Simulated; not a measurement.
# As8Pr4Ag4, a composed functional: a self-consistent calculation at fixed positions

Program: an electronic-structure code (development build), plane waves with its own PAW datasets. The cell is strained, with displaced atoms. It was generated, and needn't be a real material.

## Input

Lengths are in Å, energies in eV and positions fractional. Keys for the starting density, mixing and convergence are left out.

```yaml
crystal:
  lattice:
    - [21.075079, -0.053133, -0.032306]
    - [-0.010127, 4.00797, -0.007991]
    - [-0.006252, -0.008114, 4.070038]
  atoms:
    - { symbol: As, position: [0.999998, 0.249508, 0.214063] }
    - { symbol: As, position: [0.509727, 0.716778, 0.708783] }
    - { symbol: As, position: [0.492408, 0.293094, 0.309525] }
    - { symbol: As, position: [0.001341, 0.741962, 0.847278] }
    - { symbol: Pr, position: [0.110008, 0.262564, 0.714016] }
    - { symbol: Pr, position: [0.391202, 0.739312, 0.237273] }
    - { symbol: Pr, position: [0.61834, 0.198792, 0.759495] }
    - { symbol: Pr, position: [0.886231, 0.724742, 0.275527] }
    - { symbol: Ag, position: [0.249688, 0.21451, 0.268873] }
    - { symbol: Ag, position: [0.250957, 0.764966, 0.686922] }
    - { symbol: Ag, position: [0.744014, 0.231027, 0.28612] }
    - { symbol: Ag, position: [0.751547, 0.757833, 0.786758] }
    - { symbol: As, position: [0.33071, 0.284985, 0.704554] }
    - { symbol: As, position: [0.164696, 0.733137, 0.214963] }
    - { symbol: As, position: [0.833595, 0.269385, 0.761493] }
    - { symbol: As, position: [0.658134, 0.794567, 0.288881] }
kpoints:
  mp_grid: { grid: [1, 5, 5], shift: [0.5, 0.0, 0.5] }
magnetization:
  spin_polarized: false
scf:
  occupations: { method: gaussian, width: 0.0276 }
  lower_state_search: "off"
hamiltonian:
  pseudopotentials: { kind: paw }
  xc:
    exchange: { pbe: { weight: 1.0, kappa: 1.15, mu: 0.1118 } }
    correlation: pbesol
basis:
  ecutwfc: 420
```

## Result

- Free energy: -95845.5115 eV per cell, -5990.3445 eV per atom (its zero depends on the PAW datasets)
- Energy extrapolated to zero smearing: -95845.4862 eV per cell
- Valence electrons: 248
- k-points at the start of the run: 13
- Spin: not polarised

Electrons near each atom are the smooth valence density's integral over a sphere (radii in Å: As 1.40, Pr 1.40, Ag 1.40). The spheres may overlap, only waves up to 11 Å⁻¹ are summed, and the values aren't ionic charges.

| Atom | Electrons |
|---|---|
| As 1 | 14.10 |
| As 2 | 14.06 |
| As 3 | 14.08 |
| As 4 | 14.10 |
| Pr 5 | 10.42 |
| Pr 6 | 10.43 |
| Pr 7 | 10.51 |
| Pr 8 | 10.42 |
| Ag 9 | 18.29 |
| Ag 10 | 18.29 |
| Ag 11 | 18.20 |
| Ag 12 | 18.17 |
| As 13 | 14.22 |
| As 14 | 14.14 |
| As 15 | 14.15 |
| As 16 | 14.24 |

Long-wave Fourier components of the smooth valence density, as its integral over the cell times exp(-iG·r), in electrons:

| h k l | d, Å | Re | Im |
|---|---|---|---|
| 1 0 0 | 21.075 | -0.66 | 0.41 |
| 2 0 0 | 10.537 | -35.7 | -2.72 |
| 3 0 0 | 7.025 | 2.41 | 1.33 |
| 4 0 0 | 5.269 | 52.3 | -0.54 |
| 5 0 0 | 4.215 | -0.62 | -4.62 |
| 0 0 1 | 4.070 | -10.2 | -2.44 |
| 0 1 0 | 4.008 | -0.85 | 0.68 |
| 1 0 -1 | 3.998 | 21.8 | 7.36 |
| 1 0 1 | 3.994 | 15.6 | 6.26 |
| 1 -1 0 | 3.941 | 0.61 | 5.04 |
| 1 1 0 | 3.934 | -0.12 | 3.40 |
| 2 0 -1 | 3.801 | 19.9 | 1.63 |
| 2 0 1 | 3.793 | 0.58 | -3.62 |
| 2 -1 0 | 3.752 | -24.0 | -10.6 |

This state isn't known to be the ground state.
